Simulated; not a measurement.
# N8Y8, PBE: a self-consistent calculation at fixed positions

Program: an electronic-structure code (development build), plane waves with its own PAW datasets. The cell is strained, with displaced atoms. It was generated, and needn't be a real material.

## Input

Lengths are in Å, energies in eV and positions fractional. Keys for the starting density, mixing and convergence are left out.

```yaml
crystal:
  lattice:
    - [2.416797, -2.457097, 4.804494]
    - [0.008517, -4.88974, -4.796526]
    - [4.82479, 4.889279, -0.008056]
  atoms:
    - { symbol: "N", position: [0.00109, 0.998756, 0.002191] }
    - { symbol: "N", position: [0.989465, 0.995326, 0.498606] }
    - { symbol: "N", position: [0.504453, 0.003583, 0.756547] }
    - { symbol: "N", position: [0.50146, 0.005822, 0.256069] }
    - { symbol: "N", position: [0.005318, 0.501831, 0.999488] }
    - { symbol: "N", position: [0.998181, 0.496135, 0.493455] }
    - { symbol: "N", position: [0.491539, 0.493447, 0.749848] }
    - { symbol: "N", position: [0.50516, 0.509207, 0.247958] }
    - { symbol: "Y", position: [0.252923, 0.745436, 0.380184] }
    - { symbol: "Y", position: [0.242158, 0.743311, 0.868407] }
    - { symbol: "Y", position: [0.755466, 0.754554, 0.122229] }
    - { symbol: "Y", position: [0.759351, 0.74579, 0.625094] }
    - { symbol: "Y", position: [0.249996, 0.247688, 0.373602] }
    - { symbol: "Y", position: [0.242772, 0.251965, 0.873779] }
    - { symbol: "Y", position: [0.745507, 0.246145, 0.120321] }
    - { symbol: "Y", position: [0.758118, 0.254462, 0.626823] }
kpoints:
  mp_grid: { grid: [3, 3, 3], shift: [0.0, 0.5, 0.0] }
magnetization:
  spin_polarized: false
scf:
  occupations: { method: fermi_dirac }
  lower_state_search: "off"
hamiltonian:
  pseudopotentials: { kind: paw }
  xc: pbe
basis:
  ecutwfc: 420
```

## Result

- Free energy: -33888.2061 eV per cell, -2118.0129 eV per atom (its zero depends on the PAW datasets)
- Energy extrapolated to zero smearing: -33888.2040 eV per cell
- Valence electrons: 128
- k-points at the start of the run: 14
- Spin: not polarised

Electrons near each atom are the smooth valence density's integral over a sphere (radii in Å: N 1.02, Y 1.40). The spheres may overlap, only waves up to 11 Å⁻¹ are summed, and the values aren't ionic charges.

| Atom | Electrons |
|---|---|
| N 1 | 4.88 |
| N 2 | 4.86 |
| N 3 | 4.84 |
| N 4 | 4.84 |
| N 5 | 4.88 |
| N 6 | 4.89 |
| N 7 | 4.85 |
| N 8 | 4.85 |
| Y 9 | 9.09 |
| Y 10 | 9.11 |
| Y 11 | 9.11 |
| Y 12 | 9.11 |
| Y 13 | 9.10 |
| Y 14 | 9.11 |
| Y 15 | 9.11 |
| Y 16 | 9.12 |

Long-wave Fourier components of the smooth valence density, as its integral over the cell times exp(-iG·r), in electrons:

| h k l | d, Å | Re | Im |
|---|---|---|---|
| 0 1 -1 | 5.878 | 0.29 | 0.32 |
| 0 0 1 | 5.829 | -0.01 | 0.52 |
| 1 0 0 | 5.600 | 1.60 | 0.24 |
| 0 1 0 | 5.594 | -0.58 | -0.10 |
| 1 -1 0 | 4.803 | -0.03 | 0.42 |
| 1 0 -1 | 4.452 | -0.39 | -0.71 |
| 1 -1 1 | 4.419 | 0.40 | -0.30 |
| 1 1 -1 | 3.768 | 0.15 | 0.49 |
| 1 0 1 | 3.722 | 0.34 | 0.92 |
| 1 1 0 | 3.443 | -0.07 | 1.58 |
| 0 1 -2 | 3.434 | -0.02 | 0.41 |
| 0 2 -1 | 3.290 | 1.07 | 0.47 |
| 0 1 1 | 3.264 | 0.38 | -0.91 |
| 1 -2 1 | 3.259 | -0.89 | -1.84 |

This state isn't known to be the ground state.
